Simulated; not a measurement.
# Th4Se8, PBE: a self-consistent calculation at fixed positions

Program: an electronic-structure code (development build), plane waves with its own PAW datasets. The cell is disordered. It was generated, and needn't be a real material.

## Input

Lengths are in Å, energies in eV and positions fractional. Keys for the starting density, mixing and convergence are left out.

```yaml
crystal:
  lattice:
    - [6.547001, 0.118547, -1.402615]
    - [0.144827, 6.690439, 0.51301]
    - [4.642696, -1.628983, 6.484308]
  atoms:
    - { symbol: Th, position: [0.700556, 0.582178, 0.941681] }
    - { symbol: Th, position: [0.099046, 0.340853, 0.210779] }
    - { symbol: Th, position: [0.981923, 0.074208, 0.749858] }
    - { symbol: Th, position: [0.494594, 0.263436, 0.498947] }
    - { symbol: Se, position: [0.363976, 0.888227, 0.264736] }
    - { symbol: Se, position: [0.783511, 0.597754, 0.561902] }
    - { symbol: Se, position: [0.431854, 0.835325, 0.634964] }
    - { symbol: Se, position: [0.574613, 0.171965, 0.09396] }
    - { symbol: Se, position: [0.254364, 0.610229, 0.884876] }
    - { symbol: Se, position: [0.859195, 0.927491, 0.430253] }
    - { symbol: Se, position: [0.96001, 0.894949, 0.09147] }
    - { symbol: Se, position: [0.655653, 0.649127, 0.319717] }
kpoints:
  mp_grid: { grid: [3, 3, 3], shift: [0.5, 0.0, 0.5] }
magnetization:
  spin_polarized: false
scf:
  occupations: { method: cold, width: 0.0373 }
  lower_state_search: "off"
hamiltonian:
  pseudopotentials: { kind: paw }
  xc: pbe
basis:
  ecutwfc: 420
```

## Result

- Free energy: -96689.8494 eV per cell, -8057.4874 eV per atom (its zero depends on the PAW datasets)
- Energy extrapolated to zero smearing: -96689.8490 eV per cell
- Valence electrons: 176
- k-points at the start of the run: 14
- Spin: not polarised

Electrons near each atom are the smooth valence density's integral over a sphere (radii in Å: Th 1.40, Se 1.40). The spheres may overlap, only waves up to 11 Å⁻¹ are summed, and the values aren't ionic charges.

| Atom | Electrons |
|---|---|
| Th 1 | 8.49 |
| Th 2 | 8.41 |
| Th 3 | 8.48 |
| Th 4 | 8.47 |
| Se 5 | 14.95 |
| Se 6 | 15.24 |
| Se 7 | 15.10 |
| Se 8 | 15.07 |
| Se 9 | 14.99 |
| Se 10 | 15.15 |
| Se 11 | 15.07 |
| Se 12 | 15.28 |

Long-wave Fourier components of the smooth valence density, as the integral over the cell of the density times exp(-iG·r), in electrons:

| h k l | d, Å | Re | Im |
|---|---|---|---|
| 0 0 1 | 7.424 | -7.02 | -20.6 |
| 0 1 0 | 6.637 | 12.9 | 37.5 |
| 1 0 0 | 6.155 | -13.4 | 20.0 |
| 1 0 1 | 6.050 | 20.7 | -14.3 |
| 0 1 -1 | 5.353 | -0.45 | 2.48 |
| 1 1 0 | 4.700 | 2.95 | -6.46 |
| 0 1 1 | 4.623 | -4.88 | -28.4 |
| 1 -1 1 | 4.569 | -24.5 | -6.01 |
| 1 1 1 | 4.380 | 22.0 | 36.8 |
| 1 -1 0 | 4.347 | 11.0 | -5.10 |
| 1 0 -1 | 4.024 | -2.98 | -21.5 |
| 1 0 2 | 3.936 | 9.56 | 30.6 |
| 0 0 2 | 3.712 | 5.78 | -8.95 |
| 1 1 -1 | 3.659 | 15.5 | 16.5 |

This state isn't known to be the ground state.
